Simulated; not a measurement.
# Sb2Te2Rb2, PBE: a self-consistent calculation at fixed positions

Program: an electronic-structure code (development build), plane waves with its own PAW datasets. The cell is a known structure type with other elements put in, at an estimated volume. It was generated, and needn't be a real material.

## Input

Lengths are in Å, energies in eV and positions fractional. Keys for the starting density, mixing and convergence are left out.

```yaml
crystal:
  lattice:
    - [4.690044, 0.0, 0.0]
    - [0.0, 4.690044, 0.0]
    - [0.0, 0.0, 9.836223]
  atoms:
    - { symbol: Sb, position: [0.0, 0.0, 0.0] }
    - { symbol: Sb, position: [0.5, 0.5, 0.0] }
    - { symbol: Te, position: [0.0, 0.5, 0.6289] }
    - { symbol: Te, position: [0.5, 0.0, 0.3711] }
    - { symbol: Rb, position: [0.0, 0.5, 0.2685] }
    - { symbol: Rb, position: [0.5, 0.0, 0.7315] }
kpoints:
  mp_grid: { grid: [4, 4, 2], shift: [0.0, 0.0, 0.0] }
magnetization:
  spin_polarized: false
scf:
  occupations: { method: fermi_dirac }
  lower_state_search: "off"
hamiltonian:
  pseudopotentials: { kind: paw }
  xc: pbe
basis:
  ecutwfc: 420
```

## Result

- Free energy: -33463.0935 eV per cell, -5577.1823 eV per atom (its zero depends on the PAW datasets)
- Energy extrapolated to zero smearing: -33462.9465 eV per cell
- Valence electrons: 80
- k-points at the start of the run: 12
- Spin: not polarised

Electrons near each atom are the smooth valence density's integral over a sphere (radii in Å: Sb 1.40, Te 1.40, Rb 1.40). The spheres may overlap, only waves up to 11 Å⁻¹ are summed, and the values aren't ionic charges.

| Atom | Electrons |
|---|---|
| Sb 1 | 12.89 |
| Sb 2 | 12.89 |
| Te 3 | 13.97 |
| Te 4 | 13.97 |
| Rb 5 | 7.52 |
| Rb 6 | 7.52 |

Long-wave Fourier components of the smooth valence density, as its integral over the cell times exp(-iG·r), in electrons:

| h k l | d, Å | Re | Im |
|---|---|---|---|
| 0 0 1 | 9.836 | 5.41 | 0.00 |
| 0 0 2 | 4.918 | 10.0 | 0.00 |
| 0 1 1 | 4.233 | 0.00 | -5.73 |
| 0 1 -1 | 4.233 | 0.00 | 5.73 |
| 1 0 1 | 4.233 | 0.00 | 5.73 |
| 1 0 -1 | 4.233 | 0.00 | -5.73 |
| 0 1 2 | 3.394 | 0.00 | 18.4 |
| 0 1 -2 | 3.394 | 0.00 | -18.4 |
| 1 0 2 | 3.394 | 0.00 | -18.4 |
| 1 0 -2 | 3.394 | 0.00 | 18.4 |
| 1 1 0 | 3.316 | -10.6 | 0.00 |
| 1 -1 0 | 3.316 | -10.6 | 0.00 |
| 0 0 3 | 3.279 | 37.3 | 0.00 |
| 1 1 1 | 3.143 | 32.6 | 0.00 |

This state isn't known to be the ground state.
